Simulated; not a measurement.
# WOF2, r2SCAN: a self-consistent calculation at fixed positions

Program: an electronic-structure code (development build), plane waves with its own PAW datasets. The system is an isolated atom, molecule or cluster in a periodic box.

## Input

Lengths are in Å, energies in eV and positions fractional. Keys for the starting density, mixing and convergence are left out.

```yaml
crystal:
  lattice:
    - [13.358706, 0.0, 0.0]
    - [0.0, 13.358706, 0.0]
    - [0.0, 0.0, 13.358706]
  atoms:
    - { symbol: W, position: [0.5, 0.5, 0.5], spin: 1 }
    - { symbol: O, position: [0.638066044, 0.5, 0.5] }
    - { symbol: F, position: [0.417134419, 0.643527397, 0.5] }
    - { symbol: F, position: [0.417134419, 0.356472603, 0.5] }
kpoints:
  mp_grid: { grid: [1, 1, 1], shift: [0.0, 0.0, 0.0] }
magnetization:
  spin_polarized: true
scf:
  occupations: { method: fermi_dirac }
hamiltonian:
  pseudopotentials: { kind: paw }
  xc: r2scan
basis:
  ecutwfc: 500
```

## Result

- Free energy: -12580.7918 eV per cell, -3145.1980 eV per atom (its zero depends on the PAW datasets)
- Energy extrapolated to zero smearing: -12580.7918 eV per cell
- Valence electrons: 34
- k-points at the start of the run: 1
- Spin: collinear
- Total spin moment of the cell: about 2.0 μB

Electrons near each atom are the smooth valence density's integral over a sphere (radii in Å: W 1.40, O 0.95, F 0.96). The spheres may overlap, only waves up to 11 Å⁻¹ are summed, and the values aren't ionic charges. The spin moments are the program's own, from other spheres that don't overlap.

| Atom | Electrons | Spin moment, μB |
|---|---|---|
| W 1 | 12.06 | 0.76 |
| O 2 | 5.53 | -0.21 |
| F 3 | 6.60 | 0.00 |
| F 4 | 6.60 | 0.00 |

Long-wave Fourier components of the smooth valence density, as its integral over the cell times exp(-iG·r), in electrons:

| h k l | d, Å | Re | Im |
|---|---|---|---|
| 0 0 1 | 13.359 | -33.2 | 0.00 |
| 0 1 0 | 13.359 | -27.7 | 0.00 |
| 1 0 0 | 13.359 | -29.1 | -2.43 |
| 0 1 1 | 9.446 | 27.0 | 0.00 |
| 0 1 -1 | 9.446 | 27.0 | 0.00 |
| 1 0 1 | 9.446 | 28.4 | 2.41 |
| 1 0 -1 | 9.446 | 28.4 | 2.41 |
| 1 1 0 | 9.446 | 23.7 | -0.29 |
| 1 -1 0 | 9.446 | 23.7 | -0.29 |
| 1 1 1 | 7.713 | -23.1 | 0.26 |
| 1 1 -1 | 7.713 | -23.1 | 0.26 |
| 1 -1 1 | 7.713 | -23.1 | 0.26 |
| 1 -1 -1 | 7.713 | -23.1 | 0.26 |
| 0 0 2 | 6.679 | 31.0 | 0.00 |

This state isn't known to be the ground state.
